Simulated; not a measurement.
# Hg2Ag2V2O8, r2SCAN: a self-consistent calculation at fixed positions

Program: an electronic-structure code (development build), plane waves with its own PAW datasets. The cell is strained, with displaced atoms. It was generated, and needn't be a real material.

## Input

Lengths are in Å, energies in eV and positions fractional. Keys for the starting density, mixing and convergence are left out.

```yaml
crystal:
  lattice:
    - [0.078483, 5.40309, 0.062004]
    - [4.968921, -2.631549, 0.025467]
    - [0.489921, -0.071001, -7.220747]
  atoms:
    - { symbol: Hg, position: [0.987392, 0.993502, 0.493957] }
    - { symbol: Hg, position: [0.004367, 0.997956, 0.990648] }
    - { symbol: Ag, position: [0.646846, 0.270695, 0.243362] }
    - { symbol: Ag, position: [0.360801, 0.701241, 0.752829] }
    - { symbol: V, position: [0.702887, 0.390763, 0.742812] }
    - { symbol: V, position: [0.299405, 0.608491, 0.242546] }
    - { symbol: O, position: [0.349642, 0.26891, 0.776487] }
    - { symbol: O, position: [0.063901, 0.720295, 0.238966] }
    - { symbol: O, position: [0.911571, 0.721502, 0.754325] }
    - { symbol: O, position: [0.179492, 0.267754, 0.264155] }
    - { symbol: O, position: [0.49572, 0.746183, 0.443706] }
    - { symbol: O, position: [0.756906, 0.247049, 0.559798] }
    - { symbol: O, position: [0.788799, 0.241257, 0.944239] }
    - { symbol: O, position: [0.559082, 0.765929, 0.063935] }
kpoints:
  mp_grid: { grid: [4, 4, 3], shift: [0.5, 0.5, 0.0] }
magnetization:
  spin_polarized: false
scf:
  occupations: { method: fermi_dirac }
  lower_state_search: "off"
hamiltonian:
  pseudopotentials: { kind: paw }
  xc: r2scan
basis:
  ecutwfc: 500
```

## Result

- Free energy: -53243.9568 eV per cell, -3803.1398 eV per atom (its zero depends on the PAW datasets)
- Energy extrapolated to zero smearing: -53243.9565 eV per cell
- Valence electrons: 152
- k-points at the start of the run: 24
- Spin: not polarised

Electrons near each atom are the smooth valence density's integral over a sphere (radii in Å: Hg 1.40, Ag 1.40, V 1.40, O 0.95). The spheres may overlap, only waves up to 11 Å⁻¹ are summed, and the values aren't ionic charges.

| Atom | Electrons |
|---|---|
| Hg 1 | 18.42 |
| Hg 2 | 18.49 |
| Ag 3 | 17.85 |
| Ag 4 | 17.87 |
| V 5 | 14.66 |
| V 6 | 14.50 |
| O 7 | 5.69 |
| O 8 | 5.74 |
| O 9 | 5.77 |
| O 10 | 5.75 |
| O 11 | 5.64 |
| O 12 | 5.72 |
| O 13 | 5.67 |
| O 14 | 5.66 |

Long-wave Fourier components of the smooth valence density, as its integral over the cell times exp(-iG·r), in electrons:

| h k l | d, Å | Re | Im |
|---|---|---|---|
| 0 0 1 | 7.224 | 2.02 | 0.19 |
| 0 1 0 | 4.999 | 7.18 | 0.09 |
| 1 0 0 | 4.812 | 6.05 | 5.33 |
| 1 -1 0 | 4.693 | 3.83 | 5.54 |
| 0 1 1 | 4.225 | -9.02 | -2.60 |
| 1 -1 -1 | 4.021 | -2.59 | -4.21 |
| 1 0 1 | 4.019 | -2.52 | -2.14 |
| 0 1 -1 | 4.005 | 9.72 | 1.94 |
| 1 0 -1 | 3.990 | 3.71 | 0.77 |
| 1 -1 1 | 3.856 | 4.68 | 2.56 |
| 0 0 2 | 3.612 | -23.0 | 1.96 |
| 0 1 2 | 3.010 | 47.3 | 3.84 |
| 1 -1 -2 | 2.928 | 35.2 | 7.91 |
| 1 0 2 | 2.900 | 35.9 | 17.2 |

This state isn't known to be the ground state.
